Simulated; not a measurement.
# Zn4Cr8S16, a composed functional: a self-consistent calculation at fixed positions

Program: an electronic-structure code (development build), plane waves with its own PAW datasets. The cell is strained, with displaced atoms. It was generated, and needn't be a real material.

## Input

Lengths are in Å, energies in eV and positions fractional. Keys for the starting density, mixing and convergence are left out.

```yaml
crystal:
  lattice:
    - [-5.145146, 0.277534, 5.064667]
    - [4.925161, -0.140147, 4.844682]
    - [-0.417681, 10.471985, 0.137388]
  atoms:
    - { symbol: Zn, position: [0.976009, 0.982303, 0.996876], spin: 0.0 }
    - { symbol: Zn, position: [0.492644, 0.491301, 0.498031], spin: 0.0 }
    - { symbol: Zn, position: [0.960385, 0.495568, 0.252704], spin: 0.0 }
    - { symbol: Zn, position: [0.478343, 0.006216, 0.77708], spin: 0.0 }
    - { symbol: Cr, position: [0.992454, 0.287415, 0.625473], spin: 3.0 }
    - { symbol: Cr, position: [0.519785, 0.736869, 0.11773], spin: -3.0 }
    - { symbol: Cr, position: [0.270011, 0.508917, 0.875269], spin: 3.0 }
    - { symbol: Cr, position: [0.745885, 0.984794, 0.374848], spin: -3.0 }
    - { symbol: Cr, position: [0.248415, 0.013018, 0.390642], spin: 3.0 }
    - { symbol: Cr, position: [0.739174, 0.47285, 0.84234], spin: -3.0 }
    - { symbol: Cr, position: [0.973431, 0.718485, 0.633191], spin: 3.0 }
    - { symbol: Cr, position: [0.511732, 0.317293, 0.112848], spin: -3.0 }
    - { symbol: S, position: [0.976965, 0.757692, 0.406182], spin: 0.0 }
    - { symbol: S, position: [0.523557, 0.289874, 0.894522], spin: 0.0 }
    - { symbol: S, position: [0.242516, 0.003787, 0.156573], spin: 0.0 }
    - { symbol: S, position: [0.769316, 0.486783, 0.631538], spin: 0.0 }
    - { symbol: S, position: [0.256185, 0.512271, 0.115263], spin: 0.0 }
    - { symbol: S, position: [0.791803, 0.024501, 0.594975], spin: 0.0 }
    - { symbol: S, position: [0.986214, 0.286304, 0.867567], spin: 0.0 }
    - { symbol: S, position: [0.471994, 0.788463, 0.381303], spin: 0.0 }
    - { symbol: S, position: [0.25564, 0.026125, 0.619777], spin: 0.0 }
    - { symbol: S, position: [0.759531, 0.496549, 0.11155], spin: 0.0 }
    - { symbol: S, position: [0.983035, 0.710573, 0.876568], spin: 0.0 }
    - { symbol: S, position: [0.487383, 0.230782, 0.363007], spin: 0.0 }
    - { symbol: S, position: [0.995185, 0.258239, 0.379401], spin: 0.0 }
    - { symbol: S, position: [0.47914, 0.730279, 0.888199], spin: 0.0 }
    - { symbol: S, position: [0.212905, 0.467217, 0.640218], spin: 0.0 }
    - { symbol: S, position: [0.73447, 0.985049, 0.133458], spin: 0.0 }
kpoints:
  mp_grid: { grid: [3, 3, 2], shift: [0.5, 0.5, 0.0] }
magnetization:
  spin_polarized: true
scf:
  occupations: { method: fermi_dirac, width: 0.0391 }
hamiltonian:
  pseudopotentials: { kind: paw }
  xc:
    exchange: { pbe: { weight: 1.0, kappa: 1.13, mu: 0.1074 } }
    correlation: lyp
basis:
  ecutwfc: 420
```

## Result

- Free energy: -53897.8159 eV per cell, -1924.9220 eV per atom (its zero depends on the PAW datasets)
- Energy extrapolated to zero smearing: -53897.8155 eV per cell
- Valence electrons: 256
- k-points at the start of the run: 10
- Spin: collinear

Electrons near each atom are the smooth valence density's integral over a sphere (radii in Å: Zn 1.40, Cr 1.40, S 1.32). The spheres may overlap, only waves up to 11 Å⁻¹ are summed, and the values aren't ionic charges. The spin moments are the program's own, from other spheres that don't overlap.

| Atom | Electrons | Spin moment, μB |
|---|---|---|
| Zn 1 | 11.44 | 0.00 |
| Zn 2 | 11.29 | -0.01 |
| Zn 3 | 11.63 | -0.01 |
| Zn 4 | 11.28 | -0.01 |
| Cr 5 | 13.98 | 1.81 |
| Cr 6 | 13.25 | 2.44 |
| Cr 7 | 13.45 | 2.36 |
| Cr 8 | 13.29 | -2.61 |
| Cr 9 | 13.46 | -2.47 |
| Cr 10 | 13.90 | -2.03 |
| Cr 11 | 13.36 | -2.33 |
| Cr 12 | 13.47 | -2.27 |
| S 13 | 5.39 | 0.06 |
| S 14 | 5.72 | -0.01 |
| S 15 | 5.18 | 0.00 |
| S 16 | 5.74 | 0.03 |
| S 17 | 5.39 | -0.02 |
| S 18 | 5.36 | 0.06 |
| S 19 | 5.39 | -0.04 |
| S 20 | 5.41 | 0.01 |
| S 21 | 5.27 | -0.01 |
| S 22 | 5.57 | -0.03 |
| S 23 | 5.42 | -0.03 |
| S 24 | 5.42 | 0.05 |
| S 25 | 5.39 | 0.00 |
| S 26 | 5.53 | -0.02 |
| S 27 | 5.63 | 0.01 |
| S 28 | 5.45 | 0.02 |

Long-wave Fourier components of the smooth valence density, as its integral over the cell times exp(-iG·r), in electrons:

| h k l | d, Å | Re | Im |
|---|---|---|---|
| 0 0 1 | 10.443 | -0.41 | 3.62 |
| 1 0 0 | 7.203 | -0.07 | 8.24 |
| 0 1 0 | 6.904 | -14.1 | -2.71 |
| 1 0 1 | 6.150 | -19.3 | 17.7 |
| 0 1 -1 | 5.864 | -21.4 | 24.0 |
| 1 0 -1 | 5.731 | -23.0 | -14.0 |
| 0 1 1 | 5.660 | -14.5 | -16.2 |
| 0 0 2 | 5.222 | 2.78 | 3.63 |
| 1 -1 0 | 5.019 | 1.38 | -3.98 |
| 1 1 0 | 4.950 | -1.15 | -3.35 |
| 1 -1 1 | 4.673 | 6.88 | -5.48 |
| 1 1 1 | 4.516 | 12.8 | 2.45 |
| 1 1 -1 | 4.431 | 12.8 | 6.71 |
| 1 -1 -1 | 4.388 | 1.03 | 11.0 |

This state isn't known to be the ground state.
